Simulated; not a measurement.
# Ba2Te2, a composed functional: a self-consistent calculation at fixed positions

Program: an electronic-structure code (development build), plane waves with its own PAW datasets. The cell is a crystal's, with a point defect. It was generated, and needn't be a real material.

## Input

Lengths are in Å, energies in eV and positions fractional. Keys for the starting density, mixing and convergence are left out.

```yaml
crystal:
  lattice:
    - [-3.709245, -0.06056, 3.475054]
    - [3.568239, -0.04277, 3.334047]
    - [0.01779, 7.34777, -0.10333]
  atoms:
    - { symbol: Ba, position: [0.99706, 0.942954, 0.011284] }
    - { symbol: Te, position: [0.482858, 0.586783, 0.484952] }
    - { symbol: Te, position: [0.987692, 0.034767, 0.491541] }
    - { symbol: Ba, position: [0.506297, 0.435702, 0.961164] }
kpoints:
  mp_grid: { grid: [2, 2, 2], shift: [0, 0, 0] }
magnetization:
  spin_polarized: false
scf:
  occupations: { method: fermi_dirac, width: 0.0371 }
hamiltonian:
  pseudopotentials: { kind: paw }
  xc:
    exchange: pbe
    correlation: pbe
    exx: { coeff: 0.413, omega: 0.155 }
basis:
  ecutwfc: 420
```

## Result

The hybrid ran on the mesh above. Its free energy and density were then corrected to a 4×4×3 mesh, by adding the change that a PBE run showed between the two meshes.

- Free energy: -25889.5247 eV per cell, -6472.3812 eV per atom (its zero depends on the PAW datasets)
- Valence electrons: 52
- k-points at the start of the run: 8
- Spin: not polarised

Electrons near each atom are the smooth valence density's integral over a sphere (radii in Å: Ba 1.40, Te 1.40). The spheres may overlap, only waves up to 11 Å⁻¹ are summed, and the values aren't ionic charges.

| Atom | Electrons |
|---|---|
| Ba 1 | 7.39 |
| Te 2 | 13.92 |
| Te 3 | 13.92 |
| Ba 4 | 7.39 |

Long-wave Fourier components of the smooth valence density, as its integral over the cell times exp(-iG·r), in electrons:

| h k l | d, Å | Re | Im |
|---|---|---|---|
| 0 0 1 | 7.345 | -13.3 | -0.78 |
| 1 0 0 | 5.070 | 0.01 | -0.02 |
| 0 1 0 | 4.872 | 1.66 | 3.57 |
| 1 0 -1 | 4.221 | 0.18 | 1.91 |
| 1 0 1 | 4.126 | -0.04 | -0.55 |
| 0 1 -1 | 4.095 | -2.27 | -2.46 |
| 0 1 1 | 4.027 | -0.14 | -4.70 |
| 0 0 2 | 3.673 | 30.5 | 4.78 |
| 1 -1 0 | 3.636 | 27.2 | 6.48 |
| 1 1 0 | 3.401 | 27.3 | -2.99 |
| 1 -1 -1 | 3.264 | -11.7 | -11.1 |
| 1 -1 1 | 3.254 | -9.58 | -12.4 |
| 1 1 -1 | 3.121 | -11.1 | 8.73 |
| 1 1 1 | 3.053 | -12.3 | 6.98 |

This state isn't known to be the ground state.
